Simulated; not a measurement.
# Gd2Hg2, r2SCAN +U with spin-orbit coupling: a self-consistent calculation at fixed positions

Program: an electronic-structure code (development build), plane waves with its own PAW datasets. The cell is a known structure type with other elements put in, at an estimated volume. It was generated, and needn't be a real material.

## Input

Lengths are in Å, energies in eV and positions fractional. Keys for the starting density, mixing and convergence are left out.

```yaml
crystal:
  lattice:
    - [4.408518, 0.0, 0.0]
    - [2.204259, -5.832943, 0.0]
    - [0.0, 0.0, -4.248379]
  atoms:
    - { symbol: Gd, position: [0.146, 0.708, 0.75] }
    - { symbol: Gd, position: [0.854, 0.292, 0.25] }
    - { symbol: Hg, position: [0.44, 0.12, 0.75] }
    - { symbol: Hg, position: [0.56, 0.88, 0.25] }
kpoints:
  mp_grid: { grid: [5, 3, 4], shift: [0.0, 0.0, 0.5] }
magnetization:
  noncollinear: true
  spin_orbit: true
scf:
  occupations: { method: gaussian, width: 0.0264 }
hamiltonian:
  pseudopotentials: { kind: paw_fr }
  xc: r2scan
  hubbard:
    projectors: all-electron-ortho-atomic
    sites: [{ species: Gd, l: f, u_eff: 1.85 }]
basis:
  ecutwfc: 500
```

## Result

- Free energy: -46246.1210 eV per cell, -11561.5302 eV per atom (its zero depends on the PAW datasets)
- Energy extrapolated to zero smearing: -46246.1208 eV per cell
- Valence electrons: 76
- k-points at the start of the run: 30 (the crystal's symmetry wasn't imposed)
- Spin: spinor wavefunctions, with every site's spin moment under 0.01 μB

Electrons near each atom are the smooth valence density's integral over a sphere (radii in Å: Gd 1.40, Hg 1.40). The spheres may overlap, only waves up to 11 Å⁻¹ are summed, and the values aren't ionic charges.

| Atom | Electrons |
|---|---|
| Gd 1 | 15.83 |
| Gd 2 | 15.83 |
| Hg 3 | 18.94 |
| Hg 4 | 18.94 |

Eigenvalues of the Hubbard occupation matrices (spin and orbital together):

- Gd 1 4f: 0.00 0.00 0.00 0.00 0.00 0.00 0.92 0.92 0.98 0.98 0.98 0.98 0.98 0.98
- Gd 2 4f: 0.00 0.00 0.00 0.00 0.00 0.00 0.92 0.92 0.98 0.98 0.98 0.98 0.98 0.98

Long-wave Fourier components of the smooth valence density, as the integral over the cell of the density times exp(-iG·r), in electrons:

| h k l | d, Å | Re | Im |
|---|---|---|---|
| 0 1 0 | 5.833 | 17.6 | 0.00 |
| 1 0 0 | 4.124 | -12.7 | 0.00 |
| 1 1 0 | 4.124 | -12.7 | 0.00 |
| 0 1 1 | 3.434 | -3.59 | -0.01 |
| 0 1 -1 | 3.434 | 3.59 | -0.01 |
| 1 0 1 | 2.959 | 25.7 | 0.00 |
| 1 0 -1 | 2.959 | -25.7 | 0.00 |
| 1 1 1 | 2.959 | -25.8 | 0.01 |
| 1 1 -1 | 2.959 | 25.8 | 0.01 |
| 0 2 0 | 2.917 | -16.6 | 0.00 |
| 1 2 0 | 2.916 | -29.4 | 0.00 |
| 1 -1 0 | 2.916 | -29.4 | 0.00 |
| 0 2 1 | 2.404 | 28.4 | 0.01 |
| 0 2 -1 | 2.404 | -28.4 | 0.01 |

A later search on this cell and these settings reached a state 3946 meV per atom lower, so the state above isn't the ground state.
